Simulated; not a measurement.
# Bi2Ce2O2, BLYP: a self-consistent calculation at fixed positions

Program: an electronic-structure code (development build), plane waves with its own PAW datasets. The cell is a known structure type with other elements put in, at an estimated volume. It was generated, and needn't be a real material.

## Input

Lengths are in Å, energies in eV and positions fractional. Keys for the starting density, mixing and convergence are left out.

```yaml
crystal:
  lattice:
    - [4.23771676, 0.0, 0.0]
    - [0.0, 4.23771676, 0.0]
    - [0.0, 0.0, 7.10724352]
  atoms:
    - { symbol: Bi, position: [0.25, 0.25, 0.6299] }
    - { symbol: Bi, position: [0.75, 0.75, 0.3701] }
    - { symbol: Ce, position: [0.25, 0.25, 0.17482] }
    - { symbol: Ce, position: [0.75, 0.75, 0.82518] }
    - { symbol: O, position: [0.25, 0.75, 0.0] }
    - { symbol: O, position: [0.75, 0.25, 0.0] }
kpoints:
  mp_grid: { grid: [4, 4, 3], shift: [0.5, 0.5, 0.0] }
magnetization:
  spin_polarized: false
scf:
  occupations: { method: cold, width: 0.0172 }
  lower_state_search: "off"
hamiltonian:
  pseudopotentials: { kind: paw }
  xc: blyp
basis:
  ecutwfc: 420
```

## Result

- Free energy: -39185.1108 eV per cell, -6530.8518 eV per atom (its zero depends on the PAW datasets)
- Energy extrapolated to zero smearing: -39185.1107 eV per cell
- Valence electrons: 66
- k-points at the start of the run: 6
- Spin: not polarised

Electrons near each atom are the smooth valence density's integral over a sphere (radii in Å: Bi 1.40, Ce 1.40, O 0.95). The spheres may overlap, only waves up to 11 Å⁻¹ are summed, and the values aren't ionic charges.

| Atom | Electrons |
|---|---|
| Bi 1 | 12.99 |
| Bi 2 | 12.99 |
| Ce 3 | 9.34 |
| Ce 4 | 9.34 |
| O 5 | 5.64 |
| O 6 | 5.64 |

Long-wave Fourier components of the smooth valence density, as its integral over the cell times exp(-iG·r), in electrons:

| h k l | d, Å | Re | Im |
|---|---|---|---|
| 0 0 1 | 7.107 | 2.35 | 0.00 |
| 0 1 1 | 3.640 | 3.08 | 0.00 |
| 0 1 -1 | 3.640 | -3.08 | 0.00 |
| 1 0 1 | 3.640 | 3.08 | 0.00 |
| 1 0 -1 | 3.640 | -3.08 | 0.00 |
| 0 0 2 | 3.554 | 1.83 | 0.00 |
| 1 1 0 | 2.997 | -15.9 | 0.00 |
| 1 -1 0 | 2.997 | 15.9 | 0.00 |
| 1 1 1 | 2.761 | 14.8 | 0.00 |
| 1 1 -1 | 2.761 | 14.8 | 0.00 |
| 1 -1 1 | 2.761 | -14.8 | 0.00 |
| 1 -1 -1 | 2.761 | -14.8 | 0.00 |
| 0 1 2 | 2.723 | -20.3 | 0.00 |
| 0 1 -2 | 2.723 | 20.3 | 0.00 |

This state isn't known to be the ground state.
